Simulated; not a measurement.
# P2O8Al2, a composed functional: a self-consistent calculation at fixed positions

Program: an electronic-structure code (development build), plane waves with its own PAW datasets. The cell matches entry 1533442 of the Crystallography Open Database, at 1.032 times its volume per atom.

## Input

Lengths are in Å, energies in eV and positions fractional. Keys for the starting density, mixing and convergence are left out.

```yaml
crystal:
  lattice:
    - [3.589121, 3.585735, 0.0]
    - [3.589121, -3.585735, 0.0]
    - [0.0, 0.0, -7.089604]
  atoms:
    - { symbol: P, position: [0.3001, 0.3001, 0.0] }
    - { symbol: P, position: [0.6999, 0.6999, 0.5] }
    - { symbol: O, position: [0.5869, 0.2609, 0.0622] }
    - { symbol: O, position: [0.4131, 0.7391, 0.5622] }
    - { symbol: O, position: [0.2609, 0.5869, 0.9378] }
    - { symbol: O, position: [0.7391, 0.4131, 0.4378] }
    - { symbol: Al, position: [0.2006, 0.7994, 0.75] }
    - { symbol: Al, position: [0.7994, 0.2006, 0.25] }
    - { symbol: O, position: [0.24, 0.1214, 0.8317] }
    - { symbol: O, position: [0.76, 0.8786, 0.3317] }
    - { symbol: O, position: [0.1214, 0.24, 0.1683] }
    - { symbol: O, position: [0.8786, 0.76, 0.6683] }
kpoints:
  mp_grid: { grid: [4, 4, 3], shift: [0.5, 0.5, 0.0] }
magnetization:
  spin_polarized: false
scf:
  occupations: { method: fermi_dirac }
  lower_state_search: "off"
hamiltonian:
  pseudopotentials: { kind: paw }
  xc:
    exchange: { pbe: { weight: 1.0, kappa: 0.716, mu: 0.1179 } }
    correlation: lda
basis:
  ecutwfc: 420
```

## Result

- Free energy: -7119.0190 eV per cell, -593.2516 eV per atom (its zero depends on the PAW datasets)
- Energy extrapolated to zero smearing: -7119.0190 eV per cell
- Valence electrons: 64
- k-points at the start of the run: 12
- Spin: not polarised

Electrons near each atom are the smooth valence density's integral over a sphere (radii in Å: P 1.39, O 0.95, Al 1.40). The spheres may overlap, only waves up to 11 Å⁻¹ are summed, and the values aren't ionic charges.

| Atom | Electrons |
|---|---|
| P 1 | 9.85 |
| P 2 | 9.85 |
| O 3 | 6.00 |
| O 4 | 6.00 |
| O 5 | 6.00 |
| O 6 | 6.00 |
| Al 7 | 4.43 |
| Al 8 | 4.43 |
| O 9 | 6.00 |
| O 10 | 6.00 |
| O 11 | 6.00 |
| O 12 | 6.00 |

Long-wave Fourier components of the smooth valence density, as its integral over the cell times exp(-iG·r), in electrons:

| h k l | d, Å | Re | Im |
|---|---|---|---|
| 0 1 0 | 5.073 | -2.59 | 0.00 |
| 1 0 0 | 5.073 | -2.59 | 0.00 |
| 0 1 1 | 4.126 | -10.8 | -18.1 |
| 0 1 -1 | 4.126 | 10.8 | -18.1 |
| 1 0 1 | 4.126 | 10.8 | -18.1 |
| 1 0 -1 | 4.126 | -10.8 | -18.1 |
| 1 1 0 | 3.589 | -3.21 | 0.00 |
| 1 -1 0 | 3.586 | 8.30 | 0.00 |
| 0 0 2 | 3.545 | 6.38 | 0.00 |
| 1 1 1 | 3.202 | 0.00 | 9.07 |
| 1 1 -1 | 3.202 | 0.00 | 9.07 |
| 1 -1 1 | 3.200 | 5.30 | 0.00 |
| 1 -1 -1 | 3.200 | -5.30 | 0.00 |
| 0 1 2 | 2.906 | -10.6 | 0.08 |

This state isn't known to be the ground state.
